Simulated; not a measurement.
# Be16, PBE: a self-consistent calculation at fixed positions

Program: an electronic-structure code (development build), plane waves with its own PAW datasets. The cell is strained, with displaced atoms. It was generated, and needn't be a real material.

## Input

Lengths are in Å, energies in eV and positions fractional. Keys for the starting density, mixing and convergence are left out.

```yaml
crystal:
  lattice:
    - [2.315976, 4.020101, -0.055366]
    - [-2.245635, 3.97949, -0.012914]
    - [-0.066394, -0.061654, 7.304194]
  atoms:
    - { symbol: Be, position: [0.155324, 0.16067, 0.12916] }
    - { symbol: Be, position: [0.163344, 0.680512, 0.143715] }
    - { symbol: Be, position: [0.660335, 0.18757, 0.124046] }
    - { symbol: Be, position: [0.661946, 0.180913, 0.630133] }
    - { symbol: Be, position: [0.687286, 0.681474, 0.157242] }
    - { symbol: Be, position: [0.697677, 0.656715, 0.654563] }
    - { symbol: Be, position: [0.137296, 0.169753, 0.600083] }
    - { symbol: Be, position: [0.181409, 0.658712, 0.646629] }
    - { symbol: Be, position: [0.845759, 0.358796, 0.346832] }
    - { symbol: Be, position: [0.861523, 0.80365, 0.390826] }
    - { symbol: Be, position: [0.310613, 0.325548, 0.391153] }
    - { symbol: Be, position: [0.324167, 0.328554, 0.885045] }
    - { symbol: Be, position: [0.350338, 0.834265, 0.383881] }
    - { symbol: Be, position: [0.329521, 0.822295, 0.867936] }
    - { symbol: Be, position: [0.847051, 0.324877, 0.88257] }
    - { symbol: Be, position: [0.830177, 0.817383, 0.867581] }
kpoints:
  mp_grid: { grid: [5, 5, 3], shift: [0.0, 0.0, 0.5] }
magnetization:
  spin_polarized: false
scf:
  occupations: { method: fermi_dirac }
  lower_state_search: "off"
hamiltonian:
  pseudopotentials: { kind: paw }
  xc: pbe
basis:
  ecutwfc: 420
```

## Result

- Free energy: -1482.2777 eV per cell, -92.6424 eV per atom (its zero depends on the PAW datasets)
- Energy extrapolated to zero smearing: -1482.2414 eV per cell
- Valence electrons: 32
- k-points at the start of the run: 38
- Spin: not polarised

Electrons near each atom are the smooth valence density's integral over a sphere (radii in Å: Be 1.31). The spheres may overlap, only waves up to 11 Å⁻¹ are summed, and the values aren't ionic charges.

| Atom | Electrons |
|---|---|
| Be 1 | 2.35 |
| Be 2 | 2.22 |
| Be 3 | 2.23 |
| Be 4 | 2.21 |
| Be 5 | 2.39 |
| Be 6 | 2.37 |
| Be 7 | 2.32 |
| Be 8 | 2.38 |
| Be 9 | 2.49 |
| Be 10 | 2.33 |
| Be 11 | 2.35 |
| Be 12 | 2.24 |
| Be 13 | 2.31 |
| Be 14 | 2.24 |
| Be 15 | 2.29 |
| Be 16 | 2.34 |

Long-wave Fourier components of the smooth valence density, as its integral over the cell times exp(-iG·r), in electrons:

| h k l | d, Å | Re | Im |
|---|---|---|---|
| 0 0 1 | 7.303 | -0.21 | -0.09 |
| 1 1 0 | 3.999 | -0.50 | -0.46 |
| 1 0 0 | 3.992 | 0.87 | 0.00 |
| 0 1 0 | 3.932 | -0.52 | 0.13 |
| 0 0 2 | 3.651 | -0.90 | 0.15 |
| 1 0 -1 | 3.539 | -0.08 | 0.46 |
| 1 1 -1 | 3.532 | 0.82 | -0.18 |
| 1 1 1 | 3.483 | -0.08 | 0.39 |
| 0 1 1 | 3.473 | -0.09 | -0.15 |
| 1 0 1 | 3.467 | -0.17 | 0.05 |
| 0 1 -1 | 3.451 | 0.24 | -0.16 |
| 1 0 -2 | 2.727 | -0.23 | -0.58 |
| 1 1 -2 | 2.719 | -0.32 | 0.79 |
| 0 1 2 | 2.686 | 0.19 | -0.90 |

This state isn't known to be the ground state.
